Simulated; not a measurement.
# I2N2Lu2, PBE: a self-consistent calculation at fixed positions

Program: an electronic-structure code (development build), plane waves with its own PAW datasets. The cell is a known structure type with other elements put in, then strained and with its atoms displaced. It was generated, and needn't be a real material.

## Input

Lengths are in Å, energies in eV and positions fractional. Keys for the starting density, mixing and convergence are left out.

```yaml
crystal:
  lattice:
    - [4.118043, -0.116237, -0.060526]
    - [-0.116237, 3.888111, -0.067426]
    - [-0.139651, -0.155571, 8.987264]
  atoms:
    - { symbol: I, position: [0.00023, 0.53521, 0.672315] }
    - { symbol: I, position: [0.504841, 0.994099, 0.330544] }
    - { symbol: "N", position: [0.0094, 0.989546, 0.003192] }
    - { symbol: "N", position: [0.491555, 0.492373, 0.995802] }
    - { symbol: Lu, position: [0.986561, 0.489321, 0.12234] }
    - { symbol: Lu, position: [0.480811, 0.01456, 0.880187] }
kpoints:
  mp_grid: { grid: [5, 5, 2], shift: [0.5, 0.5, 0.5] }
magnetization:
  spin_polarized: false
scf:
  occupations: { method: fermi_dirac, width: 0.0109 }
  lower_state_search: "off"
hamiltonian:
  pseudopotentials: { kind: paw }
  xc: pbe
basis:
  ecutwfc: 420
```

## Result

- Free energy: -45263.9510 eV per cell, -7543.9918 eV per atom (its zero depends on the PAW datasets)
- Energy extrapolated to zero smearing: -45263.9507 eV per cell
- Valence electrons: 94
- k-points at the start of the run: 25
- Spin: not polarised

Electrons near each atom are the smooth valence density's integral over a sphere (radii in Å: I 1.40, N 1.02, Lu 1.40). The spheres may overlap, only waves up to 11 Å⁻¹ are summed, and the values aren't ionic charges.

| Atom | Electrons |
|---|---|
| I 1 | 15.09 |
| I 2 | 15.08 |
| N 3 | 4.76 |
| N 4 | 4.78 |
| Lu 5 | 23.00 |
| Lu 6 | 23.07 |

Long-wave Fourier components of the smooth valence density, as its integral over the cell times exp(-iG·r), in electrons:

| h k l | d, Å | Re | Im |
|---|---|---|---|
| 0 0 1 | 8.980 | 28.7 | -0.10 |
| 0 0 2 | 4.490 | -3.59 | 0.28 |
| 1 0 0 | 4.111 | 0.06 | -0.83 |
| 0 1 0 | 3.881 | 0.26 | 0.14 |
| 1 0 -1 | 3.784 | -3.05 | 4.22 |
| 1 0 1 | 3.694 | 3.06 | -6.53 |
| 0 1 -1 | 3.610 | 1.45 | -8.90 |
| 0 1 1 | 3.517 | -1.69 | 1.96 |
| 1 0 -2 | 3.081 | -4.17 | 51.7 |
| 0 0 3 | 2.993 | 4.43 | 0.06 |
| 0 1 -2 | 2.990 | -1.26 | -52.1 |
| 1 0 2 | 2.985 | 2.41 | -51.9 |
| 1 -1 0 | 2.909 | -46.0 | -5.73 |
| 0 1 2 | 2.885 | 2.58 | 47.7 |

This state isn't known to be the ground state.
